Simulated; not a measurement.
# Te6Rb2Hf2Ag2, PBE: a self-consistent calculation at fixed positions

Program: an electronic-structure code (development build), plane waves with its own PAW datasets. The cell is strained, with displaced atoms. It was generated, and needn't be a real material.

## Input

Lengths are in Å, energies in eV and positions fractional. Keys for the starting density, mixing and convergence are left out.

```yaml
crystal:
  lattice:
    - [9.222096, 0.041652, 0.147945]
    - [0.019521, 4.173665, -0.010206]
    - [-3.91365, -0.042909, 10.161467]
  atoms:
    - { symbol: Te, position: [0.128929, 0.792072, 0.829508] }
    - { symbol: Te, position: [0.940728, 0.269566, 0.167382] }
    - { symbol: Rb, position: [0.73683, 0.351412, 0.702822] }
    - { symbol: Rb, position: [0.241083, 0.68913, 0.295819] }
    - { symbol: Te, position: [0.436504, 0.329841, 0.094928] }
    - { symbol: Te, position: [0.539269, 0.743699, 0.868906] }
    - { symbol: Hf, position: [0.702204, 0.811401, 0.149874] }
    - { symbol: Hf, position: [0.31809, 0.287137, 0.850405] }
    - { symbol: Te, position: [0.750725, 0.712989, 0.44448] }
    - { symbol: Te, position: [0.271228, 0.269212, 0.600595] }
    - { symbol: Ag, position: [0.078234, 0.749696, 0.579696] }
    - { symbol: Ag, position: [0.943396, 0.246974, 0.40557] }
kpoints:
  mp_grid: { grid: [2, 4, 2], shift: [0.5, 0.0, 0.0] }
magnetization:
  spin_polarized: false
scf:
  occupations: { method: fermi_dirac }
  lower_state_search: "off"
hamiltonian:
  pseudopotentials: { kind: paw }
  xc: pbe
basis:
  ecutwfc: 420
```

## Result

- Free energy: -95043.9576 eV per cell, -7920.3298 eV per atom (its zero depends on the PAW datasets)
- Energy extrapolated to zero smearing: -95043.9250 eV per cell
- Valence electrons: 204
- k-points at the start of the run: 8
- Spin: not polarised

Electrons near each atom are the smooth valence density's integral over a sphere (radii in Å: Te 1.40, Rb 1.40, Hf 1.40, Ag 1.40). The spheres may overlap, only waves up to 11 Å⁻¹ are summed, and the values aren't ionic charges.

| Atom | Electrons |
|---|---|
| Te 1 | 14.39 |
| Te 2 | 14.24 |
| Rb 3 | 7.47 |
| Rb 4 | 7.48 |
| Te 5 | 14.32 |
| Te 6 | 14.29 |
| Hf 7 | 23.65 |
| Hf 8 | 24.31 |
| Te 9 | 14.15 |
| Te 10 | 14.31 |
| Ag 11 | 18.25 |
| Ag 12 | 18.15 |

Long-wave Fourier components of the smooth valence density, as its integral over the cell times exp(-iG·r), in electrons:

| h k l | d, Å | Re | Im |
|---|---|---|---|
| 0 0 1 | 10.223 | 4.58 | 5.08 |
| 1 0 0 | 8.659 | 9.17 | -8.54 |
| 1 0 -1 | 8.131 | -96.5 | 8.18 |
| 1 0 1 | 5.708 | 5.62 | -15.0 |
| 1 0 -2 | 5.267 | -14.7 | 7.09 |
| 0 0 2 | 5.111 | -5.36 | -1.99 |
| 2 0 -1 | 4.595 | -7.52 | 12.5 |
| 2 0 0 | 4.329 | -18.7 | 1.95 |
| 0 1 0 | 4.173 | -11.1 | 0.55 |
| 2 0 -2 | 4.066 | 25.2 | -0.83 |
| 0 1 -1 | 3.871 | 1.14 | 0.82 |
| 1 0 2 | 3.858 | 19.8 | 1.43 |
| 0 1 1 | 3.857 | 3.74 | -8.02 |
| 1 1 0 | 3.770 | -24.0 | 7.56 |

This state isn't known to be the ground state.
